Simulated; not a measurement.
# Cu5Se6SSn2, a composed functional: a self-consistent calculation at fixed positions

Program: an electronic-structure code (development build), plane waves with its own PAW datasets. The cell is a crystal's, with a point defect. It was generated, and needn't be a real material.

## Input

Lengths are in Å, energies in eV and positions fractional. Keys for the starting density, mixing and convergence are left out.

```yaml
crystal:
  lattice:
    - [0.020235, 5.528877, -0.006622]
    - [6.181169, -2.741842, 0.031476]
    - [1.196224, 0.014847, -8.649654]
  atoms:
    - { symbol: Cu, position: [0.285025, 0.997888, 0.498197] }
    - { symbol: Cu, position: [0.402321, 0.29816, 0.072541] }
    - { symbol: Cu, position: [0.116678, 0.724041, 0.912149] }
    - { symbol: Cu, position: [0.972618, 0.424956, 0.354209] }
    - { symbol: Cu, position: [0.563431, 0.580251, 0.647177] }
    - { symbol: Se, position: [0.359107, 0.699319, 0.441777] }
    - { symbol: Se, position: [0.62553, 0.290849, 0.562604] }
    - { symbol: S, position: [0.489705, 0.000557, 0.997258] }
    - { symbol: Se, position: [0.104013, 0.160779, 0.292005] }
    - { symbol: Se, position: [0.957954, 0.840326, 0.705324] }
    - { symbol: Se, position: [0.799243, 0.556029, 0.135253] }
    - { symbol: Se, position: [0.259379, 0.460017, 0.845441] }
    - { symbol: Sn, position: [0.712401, 0.861994, 0.228709] }
    - { symbol: Sn, position: [0.863769, 0.145569, 0.773009] }
kpoints:
  mp_grid: { grid: [4, 3, 2], shift: [0.5, 0.0, 0.5] }
magnetization:
  spin_polarized: false
scf:
  occupations: { method: fermi_dirac }
  lower_state_search: "off"
hamiltonian:
  pseudopotentials: { kind: paw }
  xc: { exchange: { pbe: 0.27, slater: 0.73 }, correlation: pbesol }
total_charge: 2
basis:
  ecutwfc: 420
```

## Result

- Free energy: -77755.7787 eV per cell, -5553.9842 eV per atom (its zero depends on the PAW datasets)
- Energy extrapolated to zero smearing: -77755.6508 eV per cell
- Valence electrons: 223
- k-points at the start of the run: 12
- Spin: not polarised

Electrons near each atom are the smooth valence density's integral over a sphere (radii in Å: Cu 1.40, Se 1.40, S 1.32, Sn 1.40). The spheres may overlap, only waves up to 11 Å⁻¹ are summed, and the values aren't ionic charges.

| Atom | Electrons |
|---|---|
| Cu 1 | 18.73 |
| Cu 2 | 18.56 |
| Cu 3 | 18.71 |
| Cu 4 | 18.61 |
| Cu 5 | 18.85 |
| Se 6 | 15.08 |
| Se 7 | 15.07 |
| S 8 | 5.14 |
| Se 9 | 15.12 |
| Se 10 | 15.21 |
| Se 11 | 15.04 |
| Se 12 | 15.11 |
| Sn 13 | 12.30 |
| Sn 14 | 12.25 |

Long-wave Fourier components of the smooth valence density, as its integral over the cell times exp(-iG·r), in electrons:

| h k l | d, Å | Re | Im |
|---|---|---|---|
| 0 0 1 | 8.655 | -17.2 | 2.93 |
| 0 1 0 | 6.137 | -22.0 | 2.01 |
| 0 1 1 | 5.352 | -30.1 | -0.46 |
| 1 0 0 | 5.054 | 5.43 | -15.8 |
| 1 -1 0 | 5.028 | 10.2 | -16.7 |
| 0 1 -1 | 4.720 | 5.81 | 0.84 |
| 1 0 1 | 4.476 | 12.9 | -8.04 |
| 1 -1 -1 | 4.449 | 7.71 | -9.01 |
| 0 0 2 | 4.327 | -0.46 | 0.81 |
| 1 0 -1 | 4.260 | 7.26 | 3.36 |
| 1 -1 1 | 4.253 | 12.8 | 1.62 |
| 0 1 2 | 3.780 | -5.23 | 0.43 |
| 1 0 2 | 3.383 | 3.39 | 8.91 |
| 1 -1 -2 | 3.368 | 8.40 | 6.28 |

This state isn't known to be the ground state.
